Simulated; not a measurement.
# Bi2Ag2Cs4Cl11Br, a composed functional: a self-consistent calculation at fixed positions

Program: an electronic-structure code (development build), plane waves with its own PAW datasets. The cell is a crystal's, with a point defect. It was generated, and needn't be a real material.

## Input

Lengths are in Å, energies in eV and positions fractional. Keys for the starting density, mixing and convergence are left out.

```yaml
crystal:
  lattice:
    - [-5.418065, 10.866623, 5.391719]
    - [5.490774, -0.007412, 5.479252]
    - [5.432311, 5.414909, 0.051051]
  atoms:
    - { symbol: Bi, position: [0.99016, 0.034012, 0.987334] }
    - { symbol: Bi, position: [0.514883, 0.52632, 0.978315] }
    - { symbol: Ag, position: [0.25966, 0.740208, 0.522938] }
    - { symbol: Ag, position: [0.754765, 0.259334, 0.488327] }
    - { symbol: Cs, position: [0.389459, 0.111594, 0.754244] }
    - { symbol: Cs, position: [0.862399, 0.637215, 0.722768] }
    - { symbol: Cs, position: [0.12596, 0.377033, 0.261837] }
    - { symbol: Cs, position: [0.605898, 0.88972, 0.250642] }
    - { symbol: Cl, position: [0.38017, 0.101452, 0.281651] }
    - { symbol: Cl, position: [0.861104, 0.620136, 0.277721] }
    - { symbol: Cl, position: [0.114852, 0.352865, 0.744185] }
    - { symbol: Cl, position: [0.60815, 0.85182, 0.786016] }
    - { symbol: Cl, position: [0.135607, 0.866275, 0.787501] }
    - { symbol: Cl, position: [0.645122, 0.420463, 0.700487] }
    - { symbol: Cl, position: [0.394617, 0.583659, 0.293365] }
    - { symbol: Br, position: [0.856949, 0.101271, 0.261028] }
    - { symbol: Cl, position: [0.361737, 0.635957, 0.749897] }
    - { symbol: Cl, position: [0.870775, 0.119201, 0.784046] }
    - { symbol: Cl, position: [0.148683, 0.844929, 0.235965] }
    - { symbol: Cl, position: [0.627544, 0.399785, 0.232108] }
kpoints:
  mp_grid: { grid: [2, 3, 3], shift: [0.0, 0.0, 0.5] }
magnetization:
  spin_polarized: false
scf:
  occupations: { method: methfessel_paxton, width: 0.038 }
  lower_state_search: "off"
hamiltonian:
  pseudopotentials: { kind: paw }
  xc: { exchange: { slater: 0.26, rpbe: 0.74 }, correlation: vwn5 }
basis:
  ecutwfc: 420
```

## Result

- Free energy: -77507.4107 eV per cell, -3875.3705 eV per atom (its zero depends on the PAW datasets)
- Energy extrapolated to zero smearing: -77507.4107 eV per cell
- Valence electrons: 188
- k-points at the start of the run: 10
- Spin: not polarised

Electrons near each atom are the smooth valence density's integral over a sphere (radii in Å: Bi 1.40, Ag 1.40, Cs 1.40, Cl 1.28, Br 1.40). The spheres may overlap, only waves up to 11 Å⁻¹ are summed, and the values aren't ionic charges.

| Atom | Electrons |
|---|---|
| Bi 1 | 12.77 |
| Bi 2 | 12.73 |
| Ag 3 | 17.97 |
| Ag 4 | 17.92 |
| Cs 5 | 6.69 |
| Cs 6 | 6.70 |
| Cs 7 | 6.69 |
| Cs 8 | 6.70 |
| Cl 9 | 6.24 |
| Cl 10 | 6.25 |
| Cl 11 | 6.29 |
| Cl 12 | 6.37 |
| Cl 13 | 6.21 |
| Cl 14 | 6.24 |
| Cl 15 | 6.23 |
| Br 16 | 6.21 |
| Cl 17 | 6.29 |
| Cl 18 | 6.31 |
| Cl 19 | 6.20 |
| Cl 20 | 6.25 |

Long-wave Fourier components of the smooth valence density, as its integral over the cell times exp(-iG·r), in electrons:

| h k l | d, Å | Re | Im |
|---|---|---|---|
| 1 0 0 | 12.498 | -4.25 | 3.09 |
| 0 1 1 | 6.586 | 3.05 | 0.84 |
| 0 1 0 | 6.582 | -3.56 | 3.68 |
| 1 0 1 | 6.526 | 5.88 | 2.71 |
| 1 -1 0 | 6.316 | -10.6 | 5.20 |
| 1 1 1 | 6.305 | -1.72 | 0.98 |
| 2 0 0 | 6.249 | -11.9 | 2.28 |
| 0 0 1 | 6.226 | -11.8 | 3.47 |
| 1 -1 -1 | 5.443 | 54.4 | 2.63 |
| 1 1 0 | 5.431 | 53.7 | -10.7 |
| 2 0 1 | 5.426 | 53.2 | -7.70 |
| 2 -1 0 | 5.009 | 3.20 | 8.25 |
| 2 1 1 | 4.996 | 8.53 | 4.15 |
| 1 0 -1 | 4.944 | -1.18 | -0.22 |

This state isn't known to be the ground state.
